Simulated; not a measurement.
# Al2O4K2, PBE: a self-consistent calculation at fixed positions

Program: an electronic-structure code (development build), plane waves with its own PAW datasets. The cell is a crystal's, with a point defect. It was generated, and needn't be a real material.

## Input

Lengths are in Å, energies in eV and positions fractional. Keys for the starting density, mixing and convergence are left out.

```yaml
crystal:
  lattice:
    - [-0.02027, 4.133055, 3.958797]
    - [3.978514, 0.05733, 3.881197]
    - [3.975521, 4.052463, 0.060323]
  atoms:
    - { symbol: Al, position: [0.120646, 0.139671, 0.124258] }
    - { symbol: O, position: [0.892074, 0.863795, 0.864478] }
    - { symbol: K, position: [0.381184, 0.376725, 0.376246] }
    - { symbol: K, position: [0.621714, 0.633278, 0.604244] }
    - { symbol: Al, position: [0.000684, 0.993506, 0.99279] }
    - { symbol: O, position: [0.483374, 0.013203, 0.002913] }
    - { symbol: O, position: [0.010021, 0.999108, 0.491266] }
    - { symbol: O, position: [0.01076, 0.499391, 0.004403] }
kpoints:
  mp_grid: { grid: [4, 4, 4], shift: [0.0, 0.5, 0.0] }
magnetization:
  spin_polarized: false
scf:
  occupations: { method: fermi_dirac }
  lower_state_search: "off"
hamiltonian:
  pseudopotentials: { kind: paw }
  xc: pbe
basis:
  ecutwfc: 420
```

## Result

- Free energy: -6409.3345 eV per cell, -801.1668 eV per atom (its zero depends on the PAW datasets)
- Energy extrapolated to zero smearing: -6409.2679 eV per cell
- Valence electrons: 48
- k-points at the start of the run: 32
- Spin: not polarised

Electrons near each atom are the smooth valence density's integral over a sphere (radii in Å: Al 1.40, O 0.95, K 1.40). The spheres may overlap, only waves up to 11 Å⁻¹ are summed, and the values aren't ionic charges.

| Atom | Electrons |
|---|---|
| Al 1 | 5.33 |
| O 2 | 5.58 |
| K 3 | 7.86 |
| K 4 | 7.84 |
| Al 5 | 3.18 |
| O 6 | 5.63 |
| O 7 | 5.66 |
| O 8 | 5.69 |

Long-wave Fourier components of the smooth valence density, as the integral over the cell of the density times exp(-iG·r), in electrons:

| h k l | d, Å | Re | Im |
|---|---|---|---|
| 1 0 0 | 4.662 | 2.24 | 1.02 |
| 1 1 1 | 4.631 | -11.0 | 3.19 |
| 0 1 0 | 4.542 | 2.12 | 2.63 |
| 0 0 1 | 4.538 | 1.39 | 1.72 |
| 1 0 1 | 4.062 | -2.58 | 2.89 |
| 0 1 1 | 3.987 | -4.06 | 3.02 |
| 1 1 0 | 3.888 | -3.83 | 3.65 |
| 2 1 1 | 2.859 | -17.8 | 1.59 |
| 1 -1 0 | 2.854 | 10.2 | -1.22 |
| 1 1 2 | 2.837 | -17.7 | -0.37 |
| 1 0 -1 | 2.789 | 9.84 | -1.51 |
| 1 2 1 | 2.778 | -17.6 | -0.36 |
| 0 1 -1 | 2.761 | 9.77 | -1.09 |
| 2 0 1 | 2.464 | 6.76 | 3.39 |

This state isn't known to be the ground state.
